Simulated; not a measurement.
# Hg2I2, r2SCAN: a self-consistent calculation at fixed positions

Program: an electronic-structure code (development build), plane waves with its own PAW datasets. The cell matches entry 1011370 of the Crystallography Open Database, at 1.000 times its volume per atom.

## Input

Lengths are in Å, energies in eV and positions fractional. Keys for the starting density, mixing and convergence are left out.

```yaml
crystal:
  lattice:
    - [-2.45962605, 2.45962605, 5.80411758]
    - [2.45962605, -2.45962605, 5.80411758]
    - [2.45962605, 2.45962605, -5.80411758]
  atoms:
    - { symbol: Hg, position: [0.105, 0.105, 0.0] }
    - { symbol: Hg, position: [0.895, 0.895, 0.0] }
    - { symbol: I, position: [0.355, 0.355, 0.0] }
    - { symbol: I, position: [0.645, 0.645, 0.0] }
kpoints:
  mp_grid: { grid: [4, 4, 5], shift: [0.0, 0.0, 0.0] }
magnetization:
  spin_polarized: false
scf:
  occupations: { method: fermi_dirac }
  lower_state_search: "off"
hamiltonian:
  pseudopotentials: { kind: paw }
  xc: r2scan
basis:
  ecutwfc: 500
```

## Result

- Free energy: -42712.6513 eV per cell, -10678.1628 eV per atom (its zero depends on the PAW datasets)
- Energy extrapolated to zero smearing: -42712.6513 eV per cell
- Valence electrons: 74
- k-points at the start of the run: 27
- Spin: not polarised

Electrons near each atom are the smooth valence density's integral over a sphere (radii in Å: Hg 1.40, I 1.40). The spheres may overlap, only waves up to 11 Å⁻¹ are summed, and the values aren't ionic charges.

| Atom | Electrons |
|---|---|
| Hg 1 | 18.58 |
| Hg 2 | 18.58 |
| I 3 | 15.07 |
| I 4 | 15.07 |

Long-wave Fourier components of the smooth valence density, as its integral over the cell times exp(-iG·r), in electrons:

| h k l | d, Å | Re | Im |
|---|---|---|---|
| 1 1 -1 | 5.804 | 1.43 | 0.00 |
| 0 1 0 | 4.529 | 9.06 | 0.00 |
| 0 1 -1 | 4.529 | 9.06 | 0.00 |
| 1 0 0 | 4.529 | 9.06 | 0.00 |
| 1 0 -1 | 4.529 | 9.06 | 0.00 |
| 0 0 1 | 3.478 | 50.5 | 0.00 |
| 1 -1 0 | 3.478 | 50.5 | 0.00 |
| 2 1 -2 | 3.041 | 8.92 | 0.00 |
| 1 2 -2 | 3.041 | 8.92 | 0.00 |
| 1 2 -1 | 3.041 | 8.92 | 0.00 |
| 2 1 -1 | 3.041 | 8.92 | 0.00 |
| 0 2 -1 | 2.984 | 1.26 | 0.00 |
| 1 1 0 | 2.984 | 1.26 | 0.00 |
| 1 1 -2 | 2.984 | 1.26 | 0.00 |

This state isn't known to be the ground state.
